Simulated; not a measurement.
# NiSi3P4, a composed functional: a self-consistent calculation at fixed positions

Program: an electronic-structure code (development build), plane waves with its own PAW datasets. The cell matches entry 1535789 of the Crystallography Open Database, at 0.977 times its volume per atom.

## Input

Lengths are in Å, energies in eV and positions fractional. Keys for the starting density, mixing and convergence are left out.

```yaml
crystal:
  lattice:
    - [0.0, 5.119122, 0.0]
    - [5.119122, 0.0, 0.0]
    - [2.559561, 2.559561, -5.134202]
  atoms:
    - { symbol: Ni, position: [0.0, 0.0, 0.0] }
    - { symbol: Si, position: [0.5, 0.5, 0.0] }
    - { symbol: P, position: [0.6386, 0.1242, 0.2372] }
    - { symbol: P, position: [0.8758, 0.8758, 0.7628] }
    - { symbol: P, position: [0.1242, 0.6386, 0.2372] }
    - { symbol: P, position: [0.3614, 0.3614, 0.7628] }
    - { symbol: Si, position: [0.25, 0.75, 0.5] }
    - { symbol: Si, position: [0.75, 0.25, 0.5] }
kpoints:
  mp_grid: { grid: [4, 4, 4], shift: [0.0, 0.0, 0.5] }
magnetization:
  spin_polarized: false
scf:
  occupations: { method: fermi_dirac }
  lower_state_search: "off"
hamiltonian:
  pseudopotentials: { kind: paw }
  xc: { exchange: { rpw86: 0.6, slater: 0.4 }, correlation: pbe }
basis:
  ecutwfc: 420
```

## Result

- Free energy: -10680.5804 eV per cell, -1335.0726 eV per atom (its zero depends on the PAW datasets)
- Energy extrapolated to zero smearing: -10680.5716 eV per cell
- Valence electrons: 50
- k-points at the start of the run: 11
- Spin: not polarised

Electrons near each atom are the smooth valence density's integral over a sphere (radii in Å: Ni 1.38, Si 1.40, P 1.39). The spheres may overlap, only waves up to 11 Å⁻¹ are summed, and the values aren't ionic charges.

| Atom | Electrons |
|---|---|
| Ni 1 | 18.42 |
| Si 2 | 3.86 |
| P 3 | 5.05 |
| P 4 | 5.05 |
| P 5 | 5.05 |
| P 6 | 5.05 |
| Si 7 | 3.73 |
| Si 8 | 3.73 |

Long-wave Fourier components of the smooth valence density, as its integral over the cell times exp(-iG·r), in electrons:

| h k l | d, Å | Re | Im |
|---|---|---|---|
| 0 0 1 | 5.134 | 14.9 | 0.00 |
| 0 1 0 | 4.581 | 14.0 | 0.00 |
| 0 1 1 | 4.581 | 14.0 | 0.00 |
| 1 0 0 | 4.581 | 14.0 | 0.00 |
| 1 0 1 | 4.581 | 14.0 | 0.00 |
| 1 1 1 | 3.620 | 13.3 | 0.00 |
| 1 -1 0 | 3.620 | 13.3 | 0.00 |
| 1 1 0 | 2.958 | 16.6 | 6.96 |
| 1 1 2 | 2.958 | 16.6 | -6.96 |
| 1 -1 1 | 2.958 | 16.6 | 6.96 |
| 1 -1 -1 | 2.958 | 16.6 | -6.96 |
| 0 1 2 | 2.845 | 12.2 | 0.00 |
| 0 1 -1 | 2.845 | 12.2 | 0.00 |
| 1 0 2 | 2.845 | 12.2 | 0.00 |

This state isn't known to be the ground state.
